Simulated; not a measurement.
# Bi8Mn2S13, a composed functional +U: a self-consistent calculation at fixed positions

Program: an electronic-structure code (development build), plane waves with its own PAW datasets. The cell is a crystal's, with a point defect. It was generated, and needn't be a real material.

## Input

Lengths are in Å, energies in eV and positions fractional. Keys for the starting density, mixing and convergence are left out.

```yaml
crystal:
  lattice:
    - [-0.144591, 8.136848, -0.080484]
    - [6.696223, -2.151815, -0.155826]
    - [3.346884, 4.129523, -11.558196]
  atoms:
    - { symbol: Bi, position: [0.012555, 0.24888, 0.069977] }
    - { symbol: Bi, position: [0.518562, 0.269058, 0.075357] }
    - { symbol: Bi, position: [0.468929, 0.763712, 0.923873] }
    - { symbol: Bi, position: [0.992347, 0.745714, 0.926317] }
    - { symbol: Bi, position: [0.510357, 0.665263, 0.341107] }
    - { symbol: Bi, position: [0.979938, 0.642188, 0.337257] }
    - { symbol: Bi, position: [0.998609, 0.327934, 0.668388] }
    - { symbol: Bi, position: [0.499807, 0.358129, 0.675539] }
    - { symbol: Mn, position: [0.25988, 0.008596, 0.496659], spin: 4.5 }
    - { symbol: Mn, position: [0.754636, 0.007732, 0.502889], spin: -4.5 }
    - { symbol: S, position: [0.332623, 0.92794, 0.289129] }
    - { symbol: S, position: [0.849459, 0.942923, 0.277905] }
    - { symbol: S, position: [0.18142, 0.052108, 0.69116] }
    - { symbol: S, position: [0.197068, 0.510908, 0.854371] }
    - { symbol: S, position: [0.697448, 0.514087, 0.860243] }
    - { symbol: S, position: [0.303227, 0.49481, 0.139974] }
    - { symbol: S, position: [0.808888, 0.496672, 0.133725] }
    - { symbol: S, position: [0.407773, 0.703289, 0.539849] }
    - { symbol: S, position: [0.889542, 0.697845, 0.548685] }
    - { symbol: S, position: [0.09993, 0.309151, 0.440622] }
    - { symbol: S, position: [0.594316, 0.294909, 0.454935] }
    - { symbol: S, position: [0.273083, 0.001049, 0.991691] }
    - { symbol: S, position: [0.753813, 0.004781, 0.004542] }
kpoints:
  mp_grid: { grid: [3, 3, 2], shift: [0.0, 0.5, 0.0] }
magnetization:
  spin_polarized: true
scf:
  occupations: { method: fermi_dirac }
hamiltonian:
  pseudopotentials: { kind: paw }
  xc: { exchange: r2scan, correlation: pbesol }
  hubbard:
    projectors: all-electron-ortho-atomic
    sites: [{ species: Mn, l: d, u_eff: 1.67 }]
basis:
  ecutwfc: 500
```

## Result

- Free energy: -119042.9700 eV per cell, -5175.7813 eV per atom (its zero depends on the PAW datasets)
- Energy extrapolated to zero smearing: -119042.9628 eV per cell
- Valence electrons: 228
- k-points at the start of the run: 10
- Spin: collinear

Electrons near each atom are the smooth valence density's integral over a sphere (radii in Å: Bi 1.40, Mn 1.40, S 1.32). The spheres may overlap, only waves up to 11 Å⁻¹ are summed, and the values aren't ionic charges. The spin moments are the program's own, from other spheres that don't overlap.

| Atom | Electrons | Spin moment, μB |
|---|---|---|
| Bi 1 | 12.61 | 0.00 |
| Bi 2 | 12.60 | 0.00 |
| Bi 3 | 12.57 | 0.00 |
| Bi 4 | 12.61 | 0.00 |
| Bi 5 | 12.66 | 0.00 |
| Bi 6 | 12.55 | 0.01 |
| Bi 7 | 12.52 | 0.12 |
| Bi 8 | 12.53 | -0.09 |
| Mn 9 | 13.69 | 4.42 |
| Mn 10 | 13.53 | -4.59 |
| S 11 | 5.32 | -0.01 |
| S 12 | 5.39 | -0.01 |
| S 13 | 5.36 | 0.00 |
| S 14 | 5.31 | 0.00 |
| S 15 | 5.29 | 0.00 |
| S 16 | 5.26 | 0.00 |
| S 17 | 5.35 | 0.00 |
| S 18 | 5.35 | 0.01 |
| S 19 | 5.27 | 0.01 |
| S 20 | 5.26 | 0.01 |
| S 21 | 5.29 | 0.01 |
| S 22 | 5.28 | -0.01 |
| S 23 | 5.24 | 0.00 |

Long-wave Fourier components of the smooth valence density, as its integral over the cell times exp(-iG·r), in electrons:

| h k l | d, Å | Re | Im |
|---|---|---|---|
| 0 0 1 | 11.422 | -6.90 | -4.63 |
| 1 0 1 | 7.520 | 6.78 | 0.75 |
| 1 0 0 | 7.020 | 1.47 | -3.50 |
| 0 1 1 | 6.450 | -1.35 | -3.86 |
| 0 1 0 | 6.331 | -4.04 | 1.08 |
| 1 -1 0 | 6.095 | 2.70 | -3.01 |
| 1 0 2 | 5.735 | -2.37 | 0.57 |
| 0 0 2 | 5.711 | 40.8 | 3.76 |
| 1 -1 1 | 5.514 | -1.76 | 2.55 |
| 1 -1 -1 | 5.250 | -6.11 | -2.77 |
| 1 0 -1 | 5.114 | -5.49 | -1.57 |
| 0 1 2 | 5.100 | -28.0 | -0.37 |
| 0 1 -1 | 4.927 | -24.6 | 3.28 |
| 1 1 1 | 4.370 | 5.69 | 6.91 |

This state isn't known to be the ground state.
